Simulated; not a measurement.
# Ca2Au4S4, r2SCAN: a self-consistent calculation at fixed positions

Program: an electronic-structure code (development build), plane waves with its own PAW datasets. The cell is a known structure type with other elements put in, then strained and with its atoms displaced. It was generated, and needn't be a real material.

## Input

Lengths are in Å, energies in eV and positions fractional. Keys for the starting density, mixing and convergence are left out.

```yaml
crystal:
  lattice:
    - [0.011522, 6.203005, 0.003104]
    - [6.185161, 0.011522, 0.008548]
    - [3.089788, 3.104158, -6.166057]
  atoms:
    - { symbol: Ca, position: [0.372325, 0.642219, 0.737717] }
    - { symbol: Ca, position: [0.615397, 0.361145, 0.261411] }
    - { symbol: Au, position: [0.028447, 0.486951, 0.479532] }
    - { symbol: Au, position: [0.506796, 0.994067, 0.99112] }
    - { symbol: Au, position: [0.992904, 0.997252, 0.509147] }
    - { symbol: Au, position: [0.00166, 0.00894, 0.994882] }
    - { symbol: S, position: [0.105184, 0.373646, 0.249754] }
    - { symbol: S, position: [0.378431, 0.159351, 0.729642] }
    - { symbol: S, position: [0.879529, 0.619628, 0.763378] }
    - { symbol: S, position: [0.619881, 0.875904, 0.26531] }
kpoints:
  mp_grid: { grid: [3, 3, 3], shift: [0.0, 0.5, 0.5] }
magnetization:
  spin_polarized: false
scf:
  occupations: { method: fermi_dirac, width: 0.0102 }
  lower_state_search: "off"
hamiltonian:
  pseudopotentials: { kind: paw }
  xc: r2scan
basis:
  ecutwfc: 500
```

## Result

- Free energy: -59929.0647 eV per cell, -5992.9065 eV per atom (its zero depends on the PAW datasets)
- Energy extrapolated to zero smearing: -59929.0647 eV per cell
- Valence electrons: 120
- k-points at the start of the run: 14
- Spin: not polarised

Electrons near each atom are the smooth valence density's integral over a sphere (radii in Å: Ca 1.40, Au 1.40, S 1.32). The spheres may overlap, only waves up to 11 Å⁻¹ are summed, and the values aren't ionic charges.

| Atom | Electrons |
|---|---|
| Ca 1 | 8.25 |
| Ca 2 | 8.27 |
| Au 3 | 18.22 |
| Au 4 | 17.99 |
| Au 5 | 18.14 |
| Au 6 | 18.06 |
| S 7 | 6.03 |
| S 8 | 5.61 |
| S 9 | 5.55 |
| S 10 | 5.58 |

Long-wave Fourier components of the smooth valence density, as its integral over the cell times exp(-iG·r), in electrons:

| h k l | d, Å | Re | Im |
|---|---|---|---|
| 0 0 1 | 6.172 | -1.78 | 0.24 |
| 1 0 0 | 5.545 | 21.3 | -1.77 |
| 1 0 1 | 5.540 | -19.5 | 1.78 |
| 0 1 0 | 5.536 | 21.8 | -2.07 |
| 0 1 1 | 5.524 | 20.5 | 4.76 |
| 1 1 1 | 4.388 | -0.45 | -0.86 |
| 1 -1 0 | 4.372 | -0.65 | 6.10 |
| 1 1 0 | 3.581 | -0.84 | 1.92 |
| 1 1 2 | 3.572 | 0.97 | -5.36 |
| 1 -1 1 | 3.570 | 0.61 | 0.16 |
| 1 -1 -1 | 3.565 | -1.66 | -4.82 |
| 1 0 -1 | 3.430 | -32.4 | 3.50 |
| 0 1 -1 | 3.430 | 34.8 | -2.14 |
| 1 0 2 | 3.427 | 31.6 | 0.56 |

This state isn't known to be the ground state.
